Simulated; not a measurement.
# Er2O2Br2, r2SCAN0: a self-consistent calculation at fixed positions

Program: an electronic-structure code (development build), plane waves with its own PAW datasets. The cell is a known structure type with other elements put in, at an estimated volume. It was generated, and needn't be a real material.

## Input

Lengths are in Å, energies in eV and positions fractional. Keys for the starting density, mixing and convergence are left out.

```yaml
crystal:
  lattice:
    - [4.001987, 0.0, 0.0]
    - [0.0, 4.001987, 0.0]
    - [0.0, 0.0, 7.347357]
  atoms:
    - { symbol: Er, position: [0.25, 0.25, 0.15763], spin: 3.0 }
    - { symbol: Er, position: [0.75, 0.75, 0.84237], spin: -3.0 }
    - { symbol: O, position: [0.75, 0.25, 0.0], spin: 0.0 }
    - { symbol: O, position: [0.25, 0.75, 0.0], spin: 0.0 }
    - { symbol: Br, position: [0.25, 0.25, 0.64087], spin: 0.0 }
    - { symbol: Br, position: [0.75, 0.75, 0.35913], spin: 0.0 }
kpoints:
  mp_grid: { grid: [5, 5, 3], shift: [0, 0, 0] }
magnetization:
  spin_polarized: true
scf:
  occupations: { method: fermi_dirac, width: 0.0548 }
hamiltonian:
  pseudopotentials: { kind: paw }
  xc: r2scan0
basis:
  ecutwfc: 500
```

## Result

- Free energy: -30925.8695 eV per cell, -5154.3116 eV per atom (its zero depends on the PAW datasets)
- Energy extrapolated to zero smearing: -30925.8695 eV per cell
- Valence electrons: 70
- k-points at the start of the run: 12
- Spin: collinear
- Total spin moment of the cell: about 0.0 μB

Electrons near each atom are the smooth valence density's integral over a sphere (radii in Å: Er 1.40, O 0.95, Br 1.40). The spheres may overlap, only waves up to 11 Å⁻¹ are summed, and the values aren't ionic charges. The spin moments are the program's own, from other spheres that don't overlap.

| Atom | Electrons | Spin moment, μB |
|---|---|---|
| Er 1 | 19.69 | 2.99 |
| Er 2 | 19.69 | -2.99 |
| O 3 | 5.77 | 0.00 |
| O 4 | 5.77 | 0.00 |
| Br 5 | 6.16 | 0.00 |
| Br 6 | 6.16 | 0.00 |

Long-wave Fourier components of the smooth valence density, as its integral over the cell times exp(-iG·r), in electrons:

| h k l | d, Å | Re | Im |
|---|---|---|---|
| 0 0 1 | 7.347 | 25.9 | 0.00 |
| 0 0 2 | 3.674 | -3.99 | 0.00 |
| 0 1 1 | 3.514 | -20.4 | 0.00 |
| 0 1 -1 | 3.514 | 20.4 | 0.00 |
| 1 0 1 | 3.514 | -20.4 | 0.00 |
| 1 0 -1 | 3.514 | 20.4 | 0.00 |
| 1 1 0 | 2.830 | -23.8 | 0.00 |
| 1 -1 0 | 2.830 | 23.8 | 0.01 |
| 0 1 2 | 2.706 | -29.1 | 0.00 |
| 0 1 -2 | 2.706 | 29.1 | 0.00 |
| 1 0 2 | 2.706 | -29.1 | -0.01 |
| 1 0 -2 | 2.706 | 29.1 | 0.00 |
| 1 1 1 | 2.641 | -3.23 | 0.00 |
| 1 1 -1 | 2.641 | -3.22 | 0.00 |

This state isn't known to be the ground state. A hybrid can settle in a wrong state on a partly filled d or f shell, so these values are doubtful.
